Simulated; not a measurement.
# V4Si10, r2SCAN: a self-consistent calculation at fixed positions

Program: an electronic-structure code (development build), plane waves with its own PAW datasets. The cell is a known structure type with other elements put in, at an estimated volume. It was generated, and needn't be a real material.

## Input

Lengths are in Å, energies in eV and positions fractional. Keys for the starting density, mixing and convergence are left out.

```yaml
crystal:
  lattice:
    - [8.752773, 0.0, 0.0]
    - [0.0, 8.752773, 0.0]
    - [0.0, 0.0, 2.62837]
  atoms:
    - { symbol: V, position: [0.3197, 0.8197, 0.5] }
    - { symbol: V, position: [0.1803, 0.3197, 0.5] }
    - { symbol: V, position: [0.6803, 0.1803, 0.5] }
    - { symbol: V, position: [0.8197, 0.6803, 0.5] }
    - { symbol: Si, position: [0.29368, 0.5603, 0.0] }
    - { symbol: Si, position: [0.4397, 0.29368, 0.0] }
    - { symbol: Si, position: [0.70632, 0.4397, 0.0] }
    - { symbol: Si, position: [0.5603, 0.70632, 0.0] }
    - { symbol: Si, position: [0.79368, 0.9397, 0.0] }
    - { symbol: Si, position: [0.9397, 0.20632, 0.0] }
    - { symbol: Si, position: [0.20632, 0.0603, 0.0] }
    - { symbol: Si, position: [0.0603, 0.79368, 0.0] }
    - { symbol: Si, position: [0.5, 0.0, 0.0] }
    - { symbol: Si, position: [0.0, 0.5, 0.0] }
kpoints:
  mp_grid: { grid: [2, 2, 7], shift: [0.5, 0.5, 0.0] }
magnetization:
  spin_polarized: false
scf:
  occupations: { method: fermi_dirac }
  lower_state_search: "off"
hamiltonian:
  pseudopotentials: { kind: paw }
  xc: r2scan
basis:
  ecutwfc: 500
```

## Result

- Free energy: -18059.4997 eV per cell, -1289.9643 eV per atom (its zero depends on the PAW datasets)
- Energy extrapolated to zero smearing: -18059.3492 eV per cell
- Valence electrons: 92
- k-points at the start of the run: 4
- Spin: not polarised

Electrons near each atom are the smooth valence density's integral over a sphere (radii in Å: V 1.40, Si 1.40). The spheres may overlap, only waves up to 11 Å⁻¹ are summed, and the values aren't ionic charges.

| Atom | Electrons |
|---|---|
| V 1 | 12.53 |
| V 2 | 12.53 |
| V 3 | 12.53 |
| V 4 | 12.53 |
| Si 5 | 3.46 |
| Si 6 | 3.46 |
| Si 7 | 3.46 |
| Si 8 | 3.46 |
| Si 9 | 3.46 |
| Si 10 | 3.46 |
| Si 11 | 3.46 |
| Si 12 | 3.46 |
| Si 13 | 3.63 |
| Si 14 | 3.63 |

Long-wave Fourier components of the smooth valence density, as its integral over the cell times exp(-iG·r), in electrons:

| h k l | d, Å | Re | Im |
|---|---|---|---|
| 1 1 0 | 6.189 | -8.27 | 0.00 |
| 1 -1 0 | 6.189 | -8.27 | 0.00 |
| 0 2 0 | 4.376 | -23.2 | 0.00 |
| 2 0 0 | 4.376 | -23.2 | 0.00 |
| 1 2 0 | 3.914 | 23.9 | 0.00 |
| 1 -2 0 | 3.914 | -23.9 | 0.00 |
| 2 1 0 | 3.914 | -23.9 | 0.00 |
| 2 -1 0 | 3.914 | 23.9 | 0.00 |
| 2 2 0 | 3.095 | 10.7 | 0.00 |
| 2 -2 0 | 3.095 | 10.7 | 0.00 |
| 1 3 0 | 2.768 | 9.47 | 0.00 |
| 1 -3 0 | 2.768 | 9.47 | 0.00 |
| 3 1 0 | 2.768 | 9.47 | 0.00 |
| 3 -1 0 | 2.768 | 9.47 | 0.00 |

This state isn't known to be the ground state.
